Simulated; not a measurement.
# C2Cl2O4Pb2Li, PBE: a self-consistent calculation at fixed positions

Program: an electronic-structure code (development build), plane waves with its own PAW datasets. The cell is a crystal's, with a point defect. It was generated, and needn't be a real material.

## Input

Lengths are in Å, energies in eV and positions fractional. Keys for the starting density, mixing and convergence are left out.

```yaml
crystal:
  lattice:
    - [3.068088, 3.031653, -0.00236]
    - [3.060639, -3.024115, -0.000285]
    - [0.890419, 0.004406, -9.674934]
  atoms:
    - { symbol: C, position: [0.642217, 0.368142, 0.502952] }
    - { symbol: C, position: [0.358715, 0.648219, 0.501722] }
    - { symbol: Cl, position: [0.278339, 0.279184, 0.881251] }
    - { symbol: Cl, position: [0.71331, 0.739179, 0.117345] }
    - { symbol: O, position: [0.798599, 0.322411, 0.614336] }
    - { symbol: O, position: [0.676144, 0.19216, 0.386882] }
    - { symbol: O, position: [0.21899, 0.668943, 0.38478] }
    - { symbol: O, position: [0.322949, 0.79918, 0.613809] }
    - { symbol: Pb, position: [0.781963, 0.758028, 0.778021] }
    - { symbol: Pb, position: [0.231619, 0.232717, 0.224314] }
    - { symbol: Li, position: [0.98833, 0.981115, 0.511864] }
kpoints:
  mp_grid: { grid: [4, 4, 2], shift: [0.5, 0.5, 0.5] }
magnetization:
  spin_polarized: false
scf:
  occupations: { method: fermi_dirac }
  lower_state_search: "off"
hamiltonian:
  pseudopotentials: { kind: paw }
  xc: pbe
basis:
  ecutwfc: 420
```

## Result

- Free energy: -28949.7650 eV per cell, -2631.7968 eV per atom (its zero depends on the PAW datasets)
- Energy extrapolated to zero smearing: -28949.7188 eV per cell
- Valence electrons: 77
- k-points at the start of the run: 16
- Spin: not polarised

Electrons near each atom are the smooth valence density's integral over a sphere (radii in Å: C 1.06, Cl 1.28, O 0.95, Pb 1.40, Li 1.40). The spheres may overlap, only waves up to 11 Å⁻¹ are summed, and the values aren't ionic charges.

| Atom | Electrons |
|---|---|
| C 1 | 4.78 |
| C 2 | 5.06 |
| Cl 3 | 6.16 |
| Cl 4 | 6.16 |
| O 5 | 5.88 |
| O 6 | 5.77 |
| O 7 | 5.87 |
| O 8 | 5.90 |
| Pb 9 | 11.73 |
| Pb 10 | 11.72 |
| Li 11 | 3.64 |

Long-wave Fourier components of the smooth valence density, as its integral over the cell times exp(-iG·r), in electrons:

| h k l | d, Å | Re | Im |
|---|---|---|---|
| 0 0 1 | 9.675 | -13.8 | 0.30 |
| 0 0 2 | 4.837 | -7.47 | -0.21 |
| 1 0 0 | 4.304 | -2.50 | -0.14 |
| 0 1 0 | 4.293 | -2.60 | 0.51 |
| 1 0 1 | 4.031 | -10.4 | 1.42 |
| 0 1 1 | 4.021 | -10.5 | -0.94 |
| 1 0 -1 | 3.840 | 13.9 | -1.37 |
| 0 1 -1 | 3.834 | 13.6 | 0.64 |
| 1 0 2 | 3.325 | -0.81 | 0.21 |
| 0 1 2 | 3.319 | 0.44 | -0.38 |
| 0 0 3 | 3.225 | -8.51 | 0.72 |
| 1 0 -2 | 3.116 | -6.50 | 0.71 |
| 0 1 -2 | 3.113 | -5.01 | 1.16 |
| 1 1 0 | 3.051 | -2.40 | 0.54 |

This state isn't known to be the ground state.
